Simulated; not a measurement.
# Ba3In2Br2O5, PBEsol: a self-consistent calculation at fixed positions

Program: an electronic-structure code (development build), plane waves with its own PAW datasets. The cell is a known structure type with other elements put in, at an estimated volume, with no exact symmetry. It was generated, and needn't be a real material.

## Input

Lengths are in Å, energies in eV and positions fractional. Keys for the starting density, mixing and convergence are left out.

```yaml
crystal:
  lattice:
    - [0.08479515, 4.24690437, 0.01512902]
    - [4.27020734, 0.08479515, 0.04960445]
    - [2.02677833, 2.11988085, -12.83375545]
  atoms:
    - { symbol: Ba, position: [0.520778, 0.487124, 0.001354] }
    - { symbol: Ba, position: [0.345955, 0.331756, 0.314355] }
    - { symbol: Ba, position: [0.670097, 0.674469, 0.690313] }
    - { symbol: In, position: [0.082962, 0.092468, 0.841884] }
    - { symbol: In, position: [0.91998, 0.93333, 0.154706] }
    - { symbol: Br, position: [0.19846, 0.189692, 0.590364] }
    - { symbol: Br, position: [0.793366, 0.787102, 0.410091] }
    - { symbol: O, position: [0.591658, 0.08867, 0.825814] }
    - { symbol: O, position: [0.10425, 0.583161, 0.822163] }
    - { symbol: O, position: [0.442972, 0.915478, 0.179361] }
    - { symbol: O, position: [0.911579, 0.417145, 0.180189] }
    - { symbol: O, position: [0.002524, 0.99023, 0.000659] }
kpoints:
  mp_grid: { grid: [4, 4, 2], shift: [0.5, 0.0, 0.0] }
magnetization:
  spin_polarized: false
scf:
  occupations: { method: fermi_dirac, width: 0.0686 }
  lower_state_search: "off"
hamiltonian:
  pseudopotentials: { kind: paw }
  xc: pbesol
basis:
  ecutwfc: 420
```

## Result

- Free energy: -36928.9167 eV per cell, -3077.4097 eV per atom (its zero depends on the PAW datasets)
- Energy extrapolated to zero smearing: -36928.9167 eV per cell
- Valence electrons: 100
- k-points at the start of the run: 16
- Spin: not polarised

Electrons near each atom are the smooth valence density's integral over a sphere (radii in Å: Ba 1.40, In 1.40, Br 1.40, O 0.95). The spheres may overlap, only waves up to 11 Å⁻¹ are summed, and the values aren't ionic charges.

| Atom | Electrons |
|---|---|
| Ba 1 | 7.32 |
| Ba 2 | 7.40 |
| Ba 3 | 7.41 |
| In 4 | 11.76 |
| In 5 | 11.86 |
| Br 6 | 6.12 |
| Br 7 | 6.13 |
| O 8 | 5.63 |
| O 9 | 5.63 |
| O 10 | 5.64 |
| O 11 | 5.62 |
| O 12 | 5.70 |

Long-wave Fourier components of the smooth valence density, as its integral over the cell times exp(-iG·r), in electrons:

| h k l | d, Å | Re | Im |
|---|---|---|---|
| 0 0 1 | 12.863 | 21.2 | 0.02 |
| 0 0 2 | 6.432 | -15.4 | 0.28 |
| 0 0 3 | 4.288 | -17.1 | -0.53 |
| 0 1 0 | 4.225 | 13.6 | -1.26 |
| 0 1 1 | 4.194 | 12.0 | -1.05 |
| 1 0 0 | 4.192 | 12.4 | 1.45 |
| 1 0 1 | 4.183 | 13.3 | 1.69 |
| 0 1 -1 | 3.856 | 5.33 | -0.78 |
| 1 0 -1 | 3.814 | 3.59 | 0.04 |
| 1 0 2 | 3.794 | 6.98 | -0.50 |
| 0 1 2 | 3.785 | 6.05 | -1.00 |
| 0 1 -2 | 3.322 | -7.26 | 1.71 |
| 1 0 -2 | 3.284 | -7.52 | 0.72 |
| 1 0 3 | 3.264 | -5.70 | -0.36 |

This state isn't known to be the ground state.
